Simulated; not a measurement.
# Sr2F2Zn2C, PBE: a self-consistent calculation at fixed positions

Program: an electronic-structure code (development build), plane waves with its own PAW datasets. The cell is a crystal's, with a point defect. It was generated, and needn't be a real material.

## Input

Lengths are in Å, energies in eV and positions fractional. Keys for the starting density, mixing and convergence are left out.

```yaml
crystal:
  lattice:
    - [3.878551, 0.031198, 0.013546]
    - [0.031198, 3.866665, -0.031496]
    - [0.030279, -0.070401, 8.764925]
  atoms:
    - { symbol: Sr, position: [0.212394, 0.215142, 0.32533] }
    - { symbol: Sr, position: [0.777927, 0.728243, 0.652605] }
    - { symbol: F, position: [0.278555, 0.730071, 0.508175] }
    - { symbol: F, position: [0.735793, 0.282935, 0.509837] }
    - { symbol: Zn, position: [0.24822, 0.734919, 0.997635] }
    - { symbol: Zn, position: [0.740062, 0.234626, 0.997015] }
    - { symbol: C, position: [0.250722, 0.271873, 0.836875] }
kpoints:
  mp_grid: { grid: [5, 5, 2], shift: [0.5, 0.0, 0.0] }
magnetization:
  spin_polarized: false
scf:
  occupations: { method: fermi_dirac }
  lower_state_search: "off"
hamiltonian:
  pseudopotentials: { kind: paw }
  xc: pbe
basis:
  ecutwfc: 420
```

## Result

- Free energy: -15597.2596 eV per cell, -2228.1799 eV per atom (its zero depends on the PAW datasets)
- Energy extrapolated to zero smearing: -15597.2389 eV per cell
- Valence electrons: 62
- k-points at the start of the run: 26
- Spin: not polarised

Electrons near each atom are the smooth valence density's integral over a sphere (radii in Å: Sr 1.40, F 0.96, Zn 1.40, C 1.06). The spheres may overlap, only waves up to 11 Å⁻¹ are summed, and the values aren't ionic charges.

| Atom | Electrons |
|---|---|
| Sr 1 | 8.00 |
| Sr 2 | 8.22 |
| F 3 | 6.75 |
| F 4 | 6.77 |
| Zn 5 | 11.17 |
| Zn 6 | 11.15 |
| C 7 | 3.32 |

Long-wave Fourier components of the smooth valence density, as its integral over the cell times exp(-iG·r), in electrons:

| h k l | d, Å | Re | Im |
|---|---|---|---|
| 0 0 1 | 8.764 | 2.09 | 3.87 |
| 0 0 2 | 4.382 | 24.8 | 1.00 |
| 1 0 0 | 3.878 | 0.30 | -2.79 |
| 0 1 0 | 3.866 | -1.93 | -2.70 |
| 0 1 -1 | 3.558 | 8.51 | -0.07 |
| 1 0 1 | 3.556 | -6.98 | -2.64 |
| 1 0 -1 | 3.537 | 6.89 | -1.75 |
| 0 1 1 | 3.516 | -5.05 | -4.28 |
| 0 1 -2 | 2.923 | -11.8 | 0.85 |
| 0 0 3 | 2.921 | 12.1 | 4.53 |
| 1 0 2 | 2.914 | 7.08 | 2.32 |
| 1 0 -2 | 2.894 | -12.5 | 1.83 |
| 0 1 2 | 2.876 | 7.62 | 3.34 |
| 1 1 0 | 2.760 | 16.3 | -0.19 |

This state isn't known to be the ground state.
